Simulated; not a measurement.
# Nb2S2C, r2SCAN: a self-consistent calculation at fixed positions

Program: an electronic-structure code (development build), plane waves with its own PAW datasets. The cell is a slab in vacuum. It was generated, and needn't be a real material.

## Input

Lengths are in Å, energies in eV and positions fractional. Keys for the starting density, mixing and convergence are left out.

```yaml
crystal:
  lattice:
    - [3.307239, 0.0, 0.0]
    - [1.653597, -2.863809, 0.0]
    - [0.0, 0.0, 19.15897]
  atoms:
    - { symbol: Nb, position: [0.666581, 0.668454, 0.028745] }
    - { symbol: Nb, position: [0.335634, 0.33938, 0.359465] }
    - { symbol: S, position: [0.593868, 0.704917, 0.263582] }
    - { symbol: S, position: [0.275072, 0.362796, 0.121631] }
    - { symbol: C, position: [0.955863, 0.019886, 0.423794] }
kpoints:
  mp_grid: { grid: [6, 6, 1], shift: [0.0, 0.0, 0.0] }
magnetization:
  spin_polarized: false
scf:
  occupations: { method: cold, width: 0.0108 }
  lower_state_search: "off"
hamiltonian:
  pseudopotentials: { kind: paw }
  xc: r2scan
basis:
  ecutwfc: 500
```

## Result

- Free energy: -11188.4024 eV per cell, -2237.6805 eV per atom (its zero depends on the PAW datasets)
- Energy extrapolated to zero smearing: -11188.4025 eV per cell
- Valence electrons: 42
- k-points at the start of the run: 20
- Spin: not polarised

Electrons near each atom are the smooth valence density's integral over a sphere (radii in Å: Nb 1.40, S 1.32, C 1.06). The spheres may overlap, only waves up to 11 Å⁻¹ are summed, and the values aren't ionic charges.

| Atom | Electrons |
|---|---|
| Nb 1 | 11.00 |
| Nb 2 | 11.24 |
| S 3 | 5.22 |
| S 4 | 5.24 |
| C 5 | 3.45 |

Long-wave Fourier components of the smooth valence density, as its integral over the cell times exp(-iG·r), in electrons:

| h k l | d, Å | Re | Im |
|---|---|---|---|
| 0 0 1 | 19.159 | 4.64 | -23.9 |
| 0 0 2 | 9.579 | 5.92 | 5.96 |
| 0 0 3 | 6.386 | 16.4 | -13.3 |
| 0 0 4 | 4.790 | -2.93 | -8.99 |
| 0 0 5 | 3.832 | 5.44 | -1.71 |
| 0 0 6 | 3.193 | 2.08 | -7.53 |
| 1 0 0 | 2.864 | -6.65 | -0.49 |
| 1 1 0 | 2.864 | -6.12 | 0.18 |
| 0 1 0 | 2.864 | -6.46 | 0.27 |
| 1 0 1 | 2.833 | -5.95 | 10.6 |
| 1 0 -1 | 2.833 | 0.35 | 1.99 |
| 1 1 1 | 2.833 | -1.69 | -3.99 |
| 1 1 -1 | 2.833 | -6.63 | -11.1 |
| 0 1 1 | 2.832 | -5.94 | 11.2 |

This state isn't known to be the ground state.
